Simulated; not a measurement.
# O3Sn2K2, a composed functional: a self-consistent calculation at fixed positions

Program: an electronic-structure code (development build), plane waves with its own PAW datasets. The cell is strained, with displaced atoms. It was generated, and needn't be a real material.

## Input

Lengths are in Å, energies in eV and positions fractional. Keys for the starting density, mixing and convergence are left out.

```yaml
crystal:
  lattice:
    - [2.966839, 1.724908, 4.688179]
    - [-2.962798, 1.725688, 4.685358]
    - [0.002696, -3.362917, 4.654963]
  atoms:
    - { symbol: O, position: [0.019056, 0.983999, 0.507858] }
    - { symbol: O, position: [0.504212, 0.951047, 0.014453] }
    - { symbol: O, position: [0.956418, 0.511877, 0.027615] }
    - { symbol: Sn, position: [0.244217, 0.284165, 0.237019] }
    - { symbol: Sn, position: [0.737636, 0.848344, 0.731888] }
    - { symbol: K, position: [0.006252, 0.99542, 0.991904] }
    - { symbol: K, position: [0.46438, 0.519881, 0.526394] }
kpoints:
  mp_grid: { grid: [4, 4, 4], shift: [0.0, 0.0, 0.5] }
magnetization:
  spin_polarized: false
scf:
  occupations: { method: fermi_dirac }
  lower_state_search: "off"
hamiltonian:
  pseudopotentials: { kind: paw }
  xc: { exchange: rpw86, correlation: lda }
basis:
  ecutwfc: 420
```

## Result

- Free energy: -17156.0635 eV per cell, -2450.8662 eV per atom (its zero depends on the PAW datasets)
- Energy extrapolated to zero smearing: -17156.0635 eV per cell
- Valence electrons: 64
- k-points at the start of the run: 32
- Spin: not polarised

Electrons near each atom are the smooth valence density's integral over a sphere (radii in Å: O 0.95, Sn 1.40, K 1.40). The spheres may overlap, only waves up to 11 Å⁻¹ are summed, and the values aren't ionic charges.

| Atom | Electrons |
|---|---|
| O 1 | 5.85 |
| O 2 | 5.91 |
| O 3 | 5.68 |
| Sn 4 | 12.25 |
| Sn 5 | 13.59 |
| K 6 | 7.88 |
| K 7 | 7.88 |

Long-wave Fourier components of the smooth valence density, as its integral over the cell times exp(-iG·r), in electrons:

| h k l | d, Å | Re | Im |
|---|---|---|---|
| 1 0 0 | 4.823 | 4.94 | -0.80 |
| 0 1 0 | 4.821 | 9.23 | 2.07 |
| 0 0 1 | 4.764 | 5.08 | 0.20 |
| 1 1 1 | 4.676 | -19.6 | 0.72 |
| 1 1 0 | 4.143 | -11.0 | 4.88 |
| 1 0 1 | 4.127 | -12.4 | -0.65 |
| 0 1 1 | 4.123 | -11.8 | 6.98 |
| 1 -1 0 | 2.965 | 19.6 | 7.50 |
| 0 1 -1 | 2.945 | 18.8 | -7.11 |
| 1 0 -1 | 2.944 | 20.6 | 2.65 |
| 2 1 1 | 2.903 | 20.7 | -2.10 |
| 1 2 1 | 2.901 | 17.2 | -12.3 |
| 1 1 2 | 2.871 | 20.3 | -3.46 |
| 1 -1 1 | 2.518 | -14.3 | -0.60 |

This state isn't known to be the ground state.
